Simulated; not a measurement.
# Ga2Pt2Mn2, a composed functional: a self-consistent calculation at fixed positions

Program: an electronic-structure code (development build), plane waves with its own PAW datasets. The cell is disordered. It was generated, and needn't be a real material.

## Input

Lengths are in Å, energies in eV and positions fractional. Keys for the starting density, mixing and convergence are left out.

```yaml
crystal:
  lattice:
    - [4.242525, 0.5292, 0.790343]
    - [-0.334628, 4.048945, 0.392412]
    - [0.090428, -1.131525, 5.704702]
  atoms:
    - { symbol: Ga, position: [0.790407, 0.094854, 0.931757] }
    - { symbol: Ga, position: [0.094197, 0.51213, 0.485188] }
    - { symbol: Pt, position: [0.137605, 0.976248, 0.227174] }
    - { symbol: Pt, position: [0.62611, 0.160891, 0.537465] }
    - { symbol: Mn, position: [0.655203, 0.606472, 0.234028] }
    - { symbol: Mn, position: [0.391395, 0.713098, 0.8033] }
kpoints:
  mp_grid: { grid: [4, 5, 3], shift: [0.0, 0.5, 0.0] }
magnetization:
  spin_polarized: false
scf:
  occupations: { method: fermi_dirac }
  lower_state_search: "off"
hamiltonian:
  pseudopotentials: { kind: paw }
  xc: { exchange: r2scan, correlation: pbesol }
basis:
  ecutwfc: 500
```

## Result

- Free energy: -40504.0899 eV per cell, -6750.6816 eV per atom (its zero depends on the PAW datasets)
- Energy extrapolated to zero smearing: -40503.9451 eV per cell
- Valence electrons: 92
- k-points at the start of the run: 31
- Spin: not polarised

Electrons near each atom are the smooth valence density's integral over a sphere (radii in Å: Ga 1.40, Pt 1.40, Mn 1.40). The spheres may overlap, only waves up to 11 Å⁻¹ are summed, and the values aren't ionic charges.

| Atom | Electrons |
|---|---|
| Ga 1 | 12.10 |
| Ga 2 | 12.30 |
| Pt 3 | 17.17 |
| Pt 4 | 17.15 |
| Mn 5 | 14.44 |
| Mn 6 | 14.34 |

Long-wave Fourier components of the smooth valence density, as the integral over the cell of the density times exp(-iG·r), in electrons:

| h k l | d, Å | Re | Im |
|---|---|---|---|
| 0 0 1 | 5.696 | -8.10 | -8.70 |
| 1 0 0 | 4.272 | -5.75 | 6.13 |
| 0 1 0 | 4.049 | 6.50 | 4.75 |
| 1 0 1 | 3.751 | 0.45 | -9.50 |
| 0 1 -1 | 3.490 | 7.51 | 8.82 |
| 1 0 -1 | 3.160 | -0.58 | 13.8 |
| 0 1 1 | 3.139 | 13.3 | 8.63 |
| 1 1 0 | 3.058 | 18.2 | -1.68 |
| 0 0 2 | 2.848 | -3.95 | 4.82 |
| 1 -1 0 | 2.832 | -10.1 | 7.62 |
| 1 -1 1 | 2.760 | -7.53 | -14.7 |
| 1 1 1 | 2.743 | -0.79 | -9.02 |
| 1 1 -1 | 2.648 | 27.8 | -17.5 |
| 1 0 2 | 2.591 | 8.32 | 11.0 |

This state isn't known to be the ground state. Spin polarisation was switched off, and a magnetic state may lie much lower.
